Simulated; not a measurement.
# Cu4Y2, PBE: a self-consistent calculation at fixed positions

Program: an electronic-structure code (development build), plane waves with its own PAW datasets. The cell is strained, with displaced atoms. It was generated, and needn't be a real material.

## Input

Lengths are in Å, energies in eV and positions fractional. Keys for the starting density, mixing and convergence are left out.

```yaml
crystal:
  lattice:
    - [-2.185027, 3.480498, 3.679445]
    - [4.345505, 0.024816, -0.037898]
    - [2.224723, 3.444145, -3.621726]
  atoms:
    - { symbol: Cu, position: [0.202182, 0.216763, 0.825058] }
    - { symbol: Cu, position: [0.586144, 0.157594, 0.284346] }
    - { symbol: Cu, position: [0.79072, 0.870185, 0.07557] }
    - { symbol: Cu, position: [0.383837, 0.761038, 0.765322] }
    - { symbol: "Y", position: [0.78062, 0.543326, 0.754044] }
    - { symbol: "Y", position: [0.215109, 0.38877, 0.315636] }
kpoints:
  mp_grid: { grid: [4, 5, 4], shift: [0.0, 0.5, 0.0] }
magnetization:
  spin_polarized: false
scf:
  occupations: { method: fermi_dirac }
  lower_state_search: "off"
hamiltonian:
  pseudopotentials: { kind: paw }
  xc: pbe
basis:
  ecutwfc: 420
```

## Result

- Free energy: -34198.3075 eV per cell, -5699.7179 eV per atom (its zero depends on the PAW datasets)
- Energy extrapolated to zero smearing: -34198.2383 eV per cell
- Valence electrons: 98
- k-points at the start of the run: 42
- Spin: not polarised

Electrons near each atom are the smooth valence density's integral over a sphere (radii in Å: Cu 1.40, Y 1.40). The spheres may overlap, only waves up to 11 Å⁻¹ are summed, and the values aren't ionic charges.

| Atom | Electrons |
|---|---|
| Cu 1 | 18.94 |
| Cu 2 | 18.52 |
| Cu 3 | 18.67 |
| Cu 4 | 18.91 |
| Y 5 | 8.96 |
| Y 6 | 8.94 |

Long-wave Fourier components of the smooth valence density, as its integral over the cell times exp(-iG·r), in electrons:

| h k l | d, Å | Re | Im |
|---|---|---|---|
| 1 0 0 | 5.054 | -14.8 | -2.32 |
| 0 0 1 | 4.969 | 18.0 | 8.45 |
| 1 -1 -1 | 3.758 | 24.2 | -0.67 |
| 0 1 1 | 3.700 | -3.92 | -1.84 |
| 0 1 0 | 3.700 | 12.7 | -3.86 |
| 1 -1 0 | 3.661 | 7.51 | 12.5 |
| 1 0 -1 | 3.631 | -19.9 | 2.87 |
| 1 0 1 | 3.462 | 33.4 | 10.2 |
| 2 -1 -1 | 2.609 | -19.6 | -0.18 |
| 1 -1 -2 | 2.599 | 15.5 | 5.10 |
| 1 1 0 | 2.584 | -16.5 | 6.47 |
| 1 1 1 | 2.551 | 31.4 | 4.83 |
| 0 1 2 | 2.548 | 25.0 | 6.59 |
| 0 1 -1 | 2.548 | 20.9 | 16.6 |

This state isn't known to be the ground state.
